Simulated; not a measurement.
# O2Ho2Se, r2SCAN +U: a self-consistent calculation at fixed positions

Program: an electronic-structure code (development build), plane waves with its own PAW datasets. The cell matches entry 2310836 of the Crystallography Open Database, at 1.041 times its volume per atom.

## Input

Lengths are in Å, energies in eV and positions fractional. Keys for the starting density, mixing and convergence are left out.

```yaml
crystal:
  lattice:
    - [3.85838, 0.0, 0.0]
    - [-1.92919, 3.341456, 0.0]
    - [0.0, 0.0, 6.857315]
  atoms:
    - { symbol: O, position: [0.3333, 0.6667, 0.62] }
    - { symbol: O, position: [0.6667, 0.3333, 0.38] }
    - { symbol: Ho, position: [0.3333, 0.6667, 0.29], spin: 4.0 }
    - { symbol: Ho, position: [0.6667, 0.3333, 0.71], spin: -4.0 }
    - { symbol: Se, position: [0.0, 0.0, 0.0] }
kpoints:
  mp_grid: { grid: [5, 5, 3], shift: [0.0, 0.0, 0.0] }
magnetization:
  spin_polarized: true
  magnetic_field: 4.36
scf:
  occupations: { method: tetrahedron }
hamiltonian:
  pseudopotentials: { kind: paw }
  xc: r2scan
  hubbard: { projectors: atomic, sites: [{ species: Ho, l: f, u_eff: 3.25 }] }
basis:
  ecutwfc: 500
```

## Result

- Free energy: -29290.5608 eV per cell, -5858.1122 eV per atom (its zero depends on the PAW datasets)
- Valence electrons: 70
- k-points at the start of the run: 38 (the crystal's symmetry wasn't imposed)
- Spin: collinear
- Total spin moment of the cell: about 0.0 μB

Electrons near each atom are the smooth valence density's integral over a sphere (radii in Å: O 0.95, Ho 1.40, Se 1.40). The spheres may overlap, only waves up to 11 Å⁻¹ are summed, and the values aren't ionic charges. The spin moments are the program's own, from other spheres that don't overlap.

| Atom | Electrons | Spin moment, μB |
|---|---|---|
| O 1 | 5.74 | 0.01 |
| O 2 | 5.74 | -0.01 |
| Ho 3 | 18.80 | 3.96 |
| Ho 4 | 18.80 | -3.96 |
| Se 5 | 15.26 | 0.00 |

Long-wave Fourier components of the smooth valence density, as its integral over the cell times exp(-iG·r), in electrons:

| h k l | d, Å | Re | Im |
|---|---|---|---|
| 0 0 1 | 6.857 | -2.89 | 0.00 |
| 0 0 2 | 3.429 | -13.0 | 0.00 |
| 0 1 0 | 3.341 | -7.58 | 0.00 |
| 1 0 0 | 3.341 | -7.58 | 0.00 |
| 1 -1 0 | 3.341 | -7.60 | 0.00 |
| 0 1 1 | 3.004 | 34.8 | 0.00 |
| 0 1 -1 | 3.004 | 0.68 | 0.00 |
| 1 0 1 | 3.004 | 0.68 | 0.00 |
| 1 0 -1 | 3.004 | 34.8 | 0.00 |
| 1 -1 1 | 3.004 | 34.8 | 0.00 |
| 1 -1 -1 | 3.004 | 0.69 | 0.00 |
| 0 1 2 | 2.393 | 16.0 | 0.00 |
| 0 1 -2 | 2.393 | 21.6 | 0.00 |
| 1 0 2 | 2.393 | 21.6 | 0.00 |

This state isn't known to be the ground state. An open f shell has many self-consistent states, and a run often ends in a higher one.
